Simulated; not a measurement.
# Sn2ZnNa6, PBE: a self-consistent calculation at fixed positions

Program: an electronic-structure code (development build), plane waves with its own PAW datasets. The cell is strained, with displaced atoms. It was generated, and needn't be a real material.

## Input

Lengths are in Å, energies in eV and positions fractional. Keys for the starting density, mixing and convergence are left out.

```yaml
crystal:
  lattice:
    - [0.060525, 5.502218, 0.049894]
    - [5.006518, -2.695392, -0.014652]
    - [1.288517, -0.069621, -9.014425]
  atoms:
    - { symbol: Sn, position: [0.133173, 0.310248, 0.763675] }
    - { symbol: Sn, position: [0.852645, 0.713384, 0.27469] }
    - { symbol: Zn, position: [0.984558, 0.018546, 0.992113] }
    - { symbol: Na, position: [0.478793, 0.951915, 0.729386] }
    - { symbol: Na, position: [0.543697, 0.050319, 0.273363] }
    - { symbol: Na, position: [0.280056, 0.575802, 0.052915] }
    - { symbol: Na, position: [0.714764, 0.428618, 0.945108] }
    - { symbol: Na, position: [0.269194, 0.378491, 0.432522] }
    - { symbol: Na, position: [0.785815, 0.654238, 0.621285] }
kpoints:
  mp_grid: { grid: [4, 4, 2], shift: [0.5, 0.5, 0.5] }
magnetization:
  spin_polarized: false
scf:
  occupations: { method: fermi_dirac }
  lower_state_search: "off"
hamiltonian:
  pseudopotentials: { kind: paw }
  xc: pbe
basis:
  ecutwfc: 420
```

## Result

- Free energy: -24286.9210 eV per cell, -2698.5468 eV per atom (its zero depends on the PAW datasets)
- Energy extrapolated to zero smearing: -24286.9016 eV per cell
- Valence electrons: 94
- k-points at the start of the run: 16
- Spin: not polarised

Electrons near each atom are the smooth valence density's integral over a sphere (radii in Å: Sn 1.40, Zn 1.40, Na 1.40). The spheres may overlap, only waves up to 11 Å⁻¹ are summed, and the values aren't ionic charges.

| Atom | Electrons |
|---|---|
| Sn 1 | 12.37 |
| Sn 2 | 12.21 |
| Zn 3 | 11.23 |
| Na 4 | 8.26 |
| Na 5 | 8.27 |
| Na 6 | 8.29 |
| Na 7 | 8.30 |
| Na 8 | 8.26 |
| Na 9 | 8.25 |

Long-wave Fourier components of the smooth valence density, as its integral over the cell times exp(-iG·r), in electrons:

| h k l | d, Å | Re | Im |
|---|---|---|---|
| 0 0 1 | 9.016 | 10.3 | 3.13 |
| 0 1 0 | 4.986 | -5.69 | 0.41 |
| 1 0 0 | 4.867 | 7.09 | 2.50 |
| 1 -1 0 | 4.768 | 14.1 | 3.73 |
| 0 1 1 | 4.647 | 15.3 | -5.06 |
| 0 0 2 | 4.508 | -8.51 | 4.69 |
| 1 0 1 | 4.379 | 14.5 | 2.73 |
| 1 -1 -1 | 4.366 | 7.12 | 3.86 |
| 1 0 -1 | 4.193 | 2.13 | -2.23 |
| 0 1 -1 | 4.126 | -7.82 | -1.24 |
| 1 -1 1 | 4.077 | -9.62 | 3.34 |
| 0 1 2 | 3.604 | 1.52 | -3.98 |
| 1 -1 -2 | 3.420 | 12.8 | -0.25 |
| 1 0 2 | 3.397 | 9.73 | -3.65 |

This state isn't known to be the ground state.
